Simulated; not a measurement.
# Ni2S2, PBE: a self-consistent calculation at fixed positions

Program: an electronic-structure code (development build), plane waves with its own PAW datasets. The cell matches entry 9009240 of the Crystallography Open Database, at 1.006 times its volume per atom.

## Input

Lengths are in Å, energies in eV and positions fractional. Keys for the starting density, mixing and convergence are left out.

```yaml
crystal:
  lattice:
    - [1.723178, 2.984627, 0.0]
    - [-1.723178, 2.984627, 0.0]
    - [0.0, 0.0, 5.362066]
  atoms:
    - { symbol: Ni, position: [0.0, 0.0, 0.0] }
    - { symbol: Ni, position: [0.0, 0.0, 0.5] }
    - { symbol: S, position: [0.33333, 0.33334, 0.25] }
    - { symbol: S, position: [0.66666, 0.66667, 0.75] }
kpoints:
  mp_grid: { grid: [6, 6, 4], shift: [0.0, 0.0, 0.0] }
magnetization:
  spin_polarized: false
scf:
  occupations: { method: fermi_dirac }
  lower_state_search: "off"
hamiltonian:
  pseudopotentials: { kind: paw }
  xc: pbe
basis:
  ecutwfc: 420
```

## Result

- Free energy: -13484.6739 eV per cell, -3371.1685 eV per atom (its zero depends on the PAW datasets)
- Energy extrapolated to zero smearing: -13484.6236 eV per cell
- Valence electrons: 48
- k-points at the start of the run: 21
- Spin: not polarised

Electrons near each atom are the smooth valence density's integral over a sphere (radii in Å: Ni 1.38, S 1.32). The spheres may overlap, only waves up to 11 Å⁻¹ are summed, and the values aren't ionic charges.

| Atom | Electrons |
|---|---|
| Ni 1 | 17.78 |
| Ni 2 | 17.78 |
| S 3 | 5.44 |
| S 4 | 5.44 |

Long-wave Fourier components of the smooth valence density, as its integral over the cell times exp(-iG·r), in electrons:

| h k l | d, Å | Re | Im |
|---|---|---|---|
| 1 1 0 | 2.985 | 24.5 | 0.00 |
| 0 1 0 | 2.985 | 24.5 | 0.00 |
| 1 0 0 | 2.985 | 24.5 | 0.00 |
| 0 0 2 | 2.681 | 21.5 | 0.00 |
| 1 1 1 | 2.608 | 3.37 | 0.00 |
| 1 1 -1 | 2.608 | -3.37 | 0.00 |
| 0 1 1 | 2.608 | -3.37 | 0.00 |
| 0 1 -1 | 2.608 | 3.37 | 0.00 |
| 1 0 1 | 2.608 | -3.37 | 0.00 |
| 1 0 -1 | 2.608 | 3.37 | 0.00 |
| 1 1 2 | 1.994 | 21.7 | 0.00 |
| 1 1 -2 | 1.994 | 21.7 | 0.00 |
| 0 1 2 | 1.994 | 21.7 | 0.00 |
| 0 1 -2 | 1.994 | 21.7 | 0.00 |

This state isn't known to be the ground state.
